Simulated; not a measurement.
# CeS2K, r2SCAN: a self-consistent calculation at fixed positions

Program: an electronic-structure code (development build), plane waves with its own PAW datasets. The cell is a known structure type with other elements put in, at an estimated volume. It was generated, and needn't be a real material.

## Input

Lengths are in Å, energies in eV and positions fractional. Keys for the starting density, mixing and convergence are left out.

```yaml
crystal:
  lattice:
    - [2.062533, 3.572409, 0.0]
    - [-2.062533, 3.572409, 0.0]
    - [0.0, -2.381606, 7.394828]
  atoms:
    - { symbol: Ce, position: [0.5, 0.5, 0.5] }
    - { symbol: S, position: [0.2334, 0.2334, 0.7002] }
    - { symbol: S, position: [0.7666, 0.7666, 0.2998] }
    - { symbol: K, position: [0.0, 0.0, 0.0] }
kpoints:
  mp_grid: { grid: [5, 5, 3], shift: [0.5, 0.5, 0.0] }
magnetization:
  spin_polarized: false
scf:
  occupations: { method: methfessel_paxton, width: 0.0149 }
  lower_state_search: standard
hamiltonian:
  pseudopotentials: { kind: paw }
  xc: r2scan
basis:
  ecutwfc: 500
```

## Result

- Free energy: -9951.7857 eV per cell, -2487.9464 eV per atom (its zero depends on the PAW datasets)
- Energy extrapolated to zero smearing: -9951.7858 eV per cell
- Valence electrons: 33
- k-points at the start of the run: 24
- Spin: not polarised

Electrons near each atom are the smooth valence density's integral over a sphere (radii in Å: Ce 1.40, S 1.32, K 1.40). The spheres may overlap, only waves up to 11 Å⁻¹ are summed, and the values aren't ionic charges.

| Atom | Electrons |
|---|---|
| Ce 1 | 9.31 |
| S 2 | 5.42 |
| S 3 | 5.42 |
| K 4 | 7.84 |

Long-wave Fourier components of the smooth valence density, as its integral over the cell times exp(-iG·r), in electrons:

| h k l | d, Å | Re | Im |
|---|---|---|---|
| 0 0 1 | 7.395 | -5.36 | 0.00 |
| 0 0 2 | 3.697 | 6.15 | 0.00 |
| 0 1 0 | 3.527 | 0.74 | 0.00 |
| 1 0 0 | 3.527 | 0.74 | 0.00 |
| 1 1 -1 | 3.527 | 0.74 | 0.00 |
| 0 1 -1 | 3.400 | 4.70 | 0.00 |
| 1 0 -1 | 3.400 | 4.70 | 0.00 |
| 1 1 0 | 3.400 | 4.70 | 0.00 |
| 0 1 1 | 3.003 | 14.6 | 0.00 |
| 1 0 1 | 3.003 | 14.6 | 0.00 |
| 1 1 -2 | 3.003 | 14.6 | 0.00 |
| 0 1 -2 | 2.783 | 3.01 | 0.00 |
| 1 0 -2 | 2.783 | 3.01 | 0.00 |
| 1 1 1 | 2.783 | 3.01 | 0.00 |

This state isn't known to be the ground state.
